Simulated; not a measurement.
# Sb4Cu2Pr2, RPBE: a self-consistent calculation at fixed positions

Program: an electronic-structure code (development build), plane waves with its own PAW datasets. The cell matches entry 1526710 of the Crystallography Open Database, at 1.018 times its volume per atom.

## Input

Lengths are in Å, energies in eV and positions fractional. Keys for the starting density, mixing and convergence are left out.

```yaml
crystal:
  lattice:
    - [4.331784, 0.0, 0.0]
    - [0.0, 4.331784, 0.0]
    - [0.0, 0.0, 10.225812]
  atoms:
    - { symbol: Sb, position: [0.25, 0.25, 0.6565] }
    - { symbol: Sb, position: [0.75, 0.75, 0.3435] }
    - { symbol: Cu, position: [0.75, 0.25, 0.0] }
    - { symbol: Cu, position: [0.25, 0.75, 0.0] }
    - { symbol: Pr, position: [0.25, 0.25, 0.2503] }
    - { symbol: Pr, position: [0.75, 0.75, 0.7497] }
    - { symbol: Sb, position: [0.75, 0.25, 0.5] }
    - { symbol: Sb, position: [0.25, 0.75, 0.5] }
kpoints:
  mp_grid: { grid: [4, 4, 2], shift: [0.0, 0.0, 0.5] }
magnetization:
  spin_polarized: false
scf:
  occupations: { method: fermi_dirac }
  lower_state_search: "off"
hamiltonian:
  pseudopotentials: { kind: paw }
  xc: rpbe
basis:
  ecutwfc: 420
```

## Result

- Free energy: -53115.5187 eV per cell, -6639.4398 eV per atom (its zero depends on the PAW datasets)
- Energy extrapolated to zero smearing: -53115.0678 eV per cell
- Valence electrons: 124
- k-points at the start of the run: 6
- Spin: not polarised

Electrons near each atom are the smooth valence density's integral over a sphere (radii in Å: Sb 1.40, Cu 1.40, Pr 1.40). The spheres may overlap, only waves up to 11 Å⁻¹ are summed, and the values aren't ionic charges.

| Atom | Electrons |
|---|---|
| Sb 1 | 13.48 |
| Sb 2 | 13.48 |
| Cu 3 | 18.08 |
| Cu 4 | 18.08 |
| Pr 5 | 10.49 |
| Pr 6 | 10.49 |
| Sb 7 | 13.54 |
| Sb 8 | 13.54 |

Long-wave Fourier components of the smooth valence density, as its integral over the cell times exp(-iG·r), in electrons:

| h k l | d, Å | Re | Im |
|---|---|---|---|
| 0 0 1 | 10.226 | -7.07 | 0.00 |
| 0 0 2 | 5.113 | 30.5 | 0.00 |
| 0 1 1 | 3.989 | 2.55 | 0.00 |
| 0 1 -1 | 3.989 | -2.55 | 0.00 |
| 1 0 1 | 3.989 | 2.55 | 0.00 |
| 1 0 -1 | 3.989 | -2.55 | 0.00 |
| 0 0 3 | 3.409 | 30.8 | 0.00 |
| 0 1 2 | 3.305 | -17.3 | 0.00 |
| 0 1 -2 | 3.305 | 17.3 | 0.00 |
| 1 0 2 | 3.305 | -17.3 | 0.00 |
| 1 0 -2 | 3.305 | 17.3 | 0.00 |
| 1 1 0 | 3.063 | 17.9 | 0.00 |
| 1 -1 0 | 3.063 | -17.9 | 0.00 |
| 1 1 1 | 2.934 | 21.1 | 0.00 |

This state isn't known to be the ground state.
